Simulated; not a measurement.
# Co6I12, PBE: a self-consistent calculation at fixed positions

Program: an electronic-structure code (development build), plane waves with its own PAW datasets. The cell is a slab in vacuum. It was generated, and needn't be a real material.

## Input

Lengths are in Å, energies in eV and positions fractional. Keys for the starting density, mixing and convergence are left out.

```yaml
crystal:
  lattice:
    - [3.942489, 0.0, 0.0]
    - [1.968516, -3.421858, 0.0]
    - [0.0, 0.0, 50.11694]
  atoms:
    - { symbol: Co, position: [0.97261, 0.99256, 0.066672] }
    - { symbol: Co, position: [0.011742, 0.012327, 0.200151] }
    - { symbol: Co, position: [0.004216, 0.032835, 0.331209] }
    - { symbol: Co, position: [0.016329, 0.970664, 0.466736] }
    - { symbol: Co, position: [0.038813, 0.996703, 0.601414] }
    - { symbol: Co, position: [0.03321, 0.030799, 0.733774] }
    - { symbol: I, position: [0.316105, 0.326231, 0.101152] }
    - { symbol: I, position: [0.322377, 0.360249, 0.233125] }
    - { symbol: I, position: [0.334531, 0.329349, 0.367239] }
    - { symbol: I, position: [0.358058, 0.36813, 0.500176] }
    - { symbol: I, position: [0.35547, 0.331984, 0.632763] }
    - { symbol: I, position: [0.376871, 0.36903, 0.766284] }
    - { symbol: I, position: [0.653932, 0.662001, 0.030129] }
    - { symbol: I, position: [0.656963, 0.672894, 0.166075] }
    - { symbol: I, position: [0.676104, 0.697384, 0.30022] }
    - { symbol: I, position: [0.703607, 0.661076, 0.430901] }
    - { symbol: I, position: [0.68249, 0.705805, 0.567968] }
    - { symbol: I, position: [0.684667, 0.687551, 0.699554] }
kpoints:
  mp_grid: { grid: [5, 5, 1], shift: [0.5, 0.5, 0.0] }
magnetization:
  spin_polarized: false
scf:
  occupations: { method: fermi_dirac }
  lower_state_search: "off"
hamiltonian:
  pseudopotentials: { kind: paw }
  xc: pbe
basis:
  ecutwfc: 420
```

## Result

- Free energy: -120908.0048 eV per cell, -6717.1114 eV per atom (its zero depends on the PAW datasets)
- Energy extrapolated to zero smearing: -120907.4925 eV per cell
- Valence electrons: 306
- k-points at the start of the run: 13
- Spin: not polarised

Electrons near each atom are the smooth valence density's integral over a sphere (radii in Å: Co 1.39, I 1.40). The spheres may overlap, only waves up to 11 Å⁻¹ are summed, and the values aren't ionic charges.

| Atom | Electrons |
|---|---|
| Co 1 | 16.02 |
| Co 2 | 16.14 |
| Co 3 | 16.15 |
| Co 4 | 16.09 |
| Co 5 | 16.21 |
| Co 6 | 16.14 |
| I 7 | 15.01 |
| I 8 | 15.03 |
| I 9 | 15.02 |
| I 10 | 15.03 |
| I 11 | 15.05 |
| I 12 | 15.04 |
| I 13 | 15.00 |
| I 14 | 15.03 |
| I 15 | 15.04 |
| I 16 | 15.01 |
| I 17 | 15.03 |
| I 18 | 15.02 |

Long-wave Fourier components of the smooth valence density, as the integral over the cell of the density times exp(-iG·r), in electrons:

| h k l | d, Å | Re | Im |
|---|---|---|---|
| 0 0 1 | 50.117 | -58.3 | -42.4 |
| 0 0 2 | 25.058 | -19.7 | -57.8 |
| 0 0 3 | 16.706 | 15.1 | -40.4 |
| 0 0 4 | 12.529 | 17.7 | -12.2 |
| 0 0 5 | 10.023 | 2.37 | 0.80 |
| 0 0 6 | 8.353 | -20.1 | -12.4 |
| 0 0 7 | 7.160 | -23.3 | -82.9 |
| 0 0 8 | 6.265 | -13.4 | 52.1 |
| 0 0 9 | 5.569 | -5.10 | 6.25 |
| 0 0 10 | 5.012 | 7.11 | -5.13 |
| 0 0 11 | 4.556 | -5.60 | -4.31 |
| 0 0 12 | 4.176 | 1.08 | -5.63 |
| 0 0 13 | 3.855 | 7.07 | -12.9 |
| 0 0 14 | 3.580 | 7.65 | -9.05 |

This state isn't known to be the ground state. Spin polarisation was switched off, and a magnetic state may lie much lower.
